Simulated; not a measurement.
# Pt4Cd2Se6, r2SCAN: a self-consistent calculation at fixed positions

Program: an electronic-structure code (development build), plane waves with its own PAW datasets. The cell is a known structure type with other elements put in, at an estimated volume. It was generated, and needn't be a real material.

## Input

Lengths are in Å, energies in eV and positions fractional. Keys for the starting density, mixing and convergence are left out.

```yaml
crystal:
  lattice:
    - [7.327765, 0.0, 0.0]
    - [0.0, 7.327765, 0.0]
    - [0.0, 0.0, 5.281133]
  atoms:
    - { symbol: Pt, position: [0.0, 0.0, 0.0] }
    - { symbol: Pt, position: [0.5, 0.0, 0.0] }
    - { symbol: Pt, position: [0.0, 0.5, 0.0] }
    - { symbol: Pt, position: [0.5, 0.5, 0.0] }
    - { symbol: Cd, position: [0.33333, 0.66667, 0.3507] }
    - { symbol: Cd, position: [0.66667, 0.33333, 0.6493] }
    - { symbol: Se, position: [0.8196, 0.1804, 0.2492] }
    - { symbol: Se, position: [0.8196, 0.6392, 0.2492] }
    - { symbol: Se, position: [0.3608, 0.1804, 0.2492] }
    - { symbol: Se, position: [0.1804, 0.8196, 0.7508] }
    - { symbol: Se, position: [0.6392, 0.8196, 0.7508] }
    - { symbol: Se, position: [0.1804, 0.3608, 0.7508] }
kpoints:
  mp_grid: { grid: [3, 3, 4], shift: [0.5, 0.5, 0.5] }
magnetization:
  spin_polarized: false
scf:
  occupations: { method: fermi_dirac }
  lower_state_search: "off"
hamiltonian:
  pseudopotentials: { kind: paw }
  xc: r2scan
basis:
  ecutwfc: 500
```

## Result

- Free energy: -99547.0720 eV per cell, -8295.5893 eV per atom (its zero depends on the PAW datasets)
- Energy extrapolated to zero smearing: -99546.9553 eV per cell
- Valence electrons: 208
- k-points at the start of the run: 12
- Spin: not polarised

Electrons near each atom are the smooth valence density's integral over a sphere (radii in Å: Pt 1.40, Cd 1.40, Se 1.40). The spheres may overlap, only waves up to 11 Å⁻¹ are summed, and the values aren't ionic charges.

| Atom | Electrons |
|---|---|
| Pt 1 | 17.03 |
| Pt 2 | 17.45 |
| Pt 3 | 17.45 |
| Pt 4 | 16.84 |
| Cd 5 | 18.67 |
| Cd 6 | 18.67 |
| Se 7 | 15.07 |
| Se 8 | 15.27 |
| Se 9 | 15.27 |
| Se 10 | 15.07 |
| Se 11 | 15.27 |
| Se 12 | 15.27 |

Long-wave Fourier components of the smooth valence density, as its integral over the cell times exp(-iG·r), in electrons:

| h k l | d, Å | Re | Im |
|---|---|---|---|
| 0 1 0 | 7.328 | -12.3 | 0.00 |
| 1 0 0 | 7.328 | -12.3 | 0.00 |
| 0 0 1 | 5.281 | 40.5 | 0.00 |
| 1 1 0 | 5.181 | 8.52 | 0.00 |
| 1 -1 0 | 5.181 | -11.3 | 0.00 |
| 0 1 1 | 4.284 | 4.85 | 0.00 |
| 0 1 -1 | 4.284 | 14.1 | 0.00 |
| 1 0 1 | 4.284 | 14.1 | 0.00 |
| 1 0 -1 | 4.284 | 4.85 | 0.00 |
| 1 1 1 | 3.699 | -17.9 | 0.00 |
| 1 1 -1 | 3.699 | -17.9 | 0.00 |
| 1 -1 1 | 3.699 | 4.59 | 0.00 |
| 1 -1 -1 | 3.699 | 13.1 | 0.00 |
| 0 2 0 | 3.664 | 0.36 | 0.00 |

This state isn't known to be the ground state.
